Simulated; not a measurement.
# Os4Sc8S16, r2SCAN +U: a self-consistent calculation at fixed positions

Program: an electronic-structure code (development build), plane waves with its own PAW datasets. The cell is a slab in vacuum. It was generated, and needn't be a real material.

## Input

Lengths are in Å, energies in eV and positions fractional. Keys for the starting density, mixing and convergence are left out.

```yaml
crystal:
  lattice:
    - [7.529205, 0.0, 0.0]
    - [3.803634, 6.481028, 0.0]
    - [0.0, 0.0, 28.53794372]
  atoms:
    - { symbol: Os, position: [0.44301, 0.39222, 0.4813776] }
    - { symbol: Os, position: [0.745199, 0.748312, 0.70215093] }
    - { symbol: Os, position: [0.085022, 0.117999, 0.43513369] }
    - { symbol: Os, position: [0.430897, 0.411428, 0.64341749] }
    - { symbol: Sc, position: [0.61, 0.588178, 0.35455756] }
    - { symbol: Sc, position: [0.931035, 0.931653, 0.56632511] }
    - { symbol: Sc, position: [0.086932, 0.59203, 0.34889607] }
    - { symbol: Sc, position: [0.412802, 0.91829, 0.57233063] }
    - { symbol: Sc, position: [0.784995, 0.762775, 0.45768449] }
    - { symbol: Sc, position: [0.074728, 0.10016, 0.67524128] }
    - { symbol: Sc, position: [0.605013, 0.07464, 0.35829014] }
    - { symbol: Sc, position: [0.921595, 0.407331, 0.56633596] }
    - { symbol: S, position: [0.287537, 0.276889, 0.29784907] }
    - { symbol: S, position: [0.602679, 0.609295, 0.51962945] }
    - { symbol: S, position: [0.453804, 0.925999, 0.40470857] }
    - { symbol: S, position: [0.79172, 0.210878, 0.61470919] }
    - { symbol: S, position: [0.419421, 0.452139, 0.39939946] }
    - { symbol: S, position: [0.75969, 0.741813, 0.61231099] }
    - { symbol: S, position: [0.920698, 0.452721, 0.405491] }
    - { symbol: S, position: [0.227611, 0.791068, 0.61926261] }
    - { symbol: S, position: [0.729203, 0.280603, 0.30058379] }
    - { symbol: S, position: [0.041227, 0.615121, 0.51666676] }
    - { symbol: S, position: [0.908488, 0.917673, 0.40109958] }
    - { symbol: S, position: [0.277057, 0.19204, 0.61864135] }
    - { symbol: S, position: [0.289512, 0.744118, 0.30542946] }
    - { symbol: S, position: [0.601009, 0.06957, 0.50665643] }
    - { symbol: S, position: [0.784576, 0.759477, 0.30330849] }
    - { symbol: S, position: [0.078247, 0.107336, 0.52053545] }
kpoints:
  mp_grid: { grid: [3, 3, 1], shift: [0.5, 0.0, 0.0] }
magnetization:
  spin_polarized: false
scf:
  occupations: { method: fermi_dirac, width: 0.0621 }
  lower_state_search: "off"
hamiltonian:
  pseudopotentials: { kind: paw }
  xc: r2scan
  hubbard: { projectors: atomic, sites: [{ species: Os, l: d, u_eff: 3.84 }] }
efield:
  axis: 3
  dipole_correction: true
  amplitude: -0.146
basis:
  ecutwfc: 500
```

## Result

- Free energy: -77211.6166 eV per cell, -2757.5577 eV per atom (its zero depends on the PAW datasets)
- Energy extrapolated to zero smearing: -77211.5242 eV per cell
- Valence electrons: 248
- k-points at the start of the run: 5
- Spin: not polarised

Electrons near each atom are the smooth valence density's integral over a sphere (radii in Å: Os 1.40, Sc 1.40, S 1.32). The spheres may overlap, only waves up to 11 Å⁻¹ are summed, and the values aren't ionic charges.

| Atom | Electrons |
|---|---|
| Os 1 | 14.61 |
| Os 2 | 14.25 |
| Os 3 | 14.52 |
| Os 4 | 14.46 |
| Sc 5 | 9.63 |
| Sc 6 | 9.79 |
| Sc 7 | 9.69 |
| Sc 8 | 9.82 |
| Sc 9 | 9.76 |
| Sc 10 | 9.39 |
| Sc 11 | 9.70 |
| Sc 12 | 9.70 |
| S 13 | 5.06 |
| S 14 | 5.38 |
| S 15 | 5.45 |
| S 16 | 5.56 |
| S 17 | 5.45 |
| S 18 | 5.41 |
| S 19 | 5.56 |
| S 20 | 5.49 |
| S 21 | 5.03 |
| S 22 | 5.45 |
| S 23 | 5.52 |
| S 24 | 5.54 |
| S 25 | 5.08 |
| S 26 | 5.57 |
| S 27 | 5.34 |
| S 28 | 5.56 |

Eigenvalues of the Hubbard occupation matrices (for one spin):

- Os 1 5d: 0.43 0.58 0.78 0.97 0.98
- Os 2 5d: 0.01 0.49 0.99 0.99 0.99
- Os 3 5d: 0.41 0.45 0.89 0.98 0.98
- Os 4 5d: 0.22 0.65 0.95 0.97 0.97

Long-wave Fourier components of the smooth valence density, as its integral over the cell times exp(-iG·r), in electrons:

| h k l | d, Å | Re | Im |
|---|---|---|---|
| 0 0 1 | 28.538 | -178 | -4.02 |
| 0 0 2 | 14.269 | 39.4 | 2.44 |
| 0 0 3 | 9.513 | 44.6 | 2.49 |
| 0 0 4 | 7.135 | -34.8 | -4.41 |
| 1 1 0 | 6.528 | -11.0 | 3.80 |
| 1 0 0 | 6.494 | -1.78 | 15.3 |
| 0 1 0 | 6.481 | -0.74 | 5.29 |
| 1 1 1 | 6.363 | 14.3 | -2.09 |
| 1 1 -1 | 6.363 | -6.15 | -0.80 |
| 1 0 1 | 6.332 | -1.71 | -2.46 |
| 1 0 -1 | 6.332 | 0.27 | -12.4 |
| 0 1 1 | 6.320 | -2.94 | 10.1 |
| 0 1 -1 | 6.320 | -0.67 | -7.18 |
| 1 1 2 | 5.936 | -4.23 | -9.17 |

This state isn't known to be the ground state.
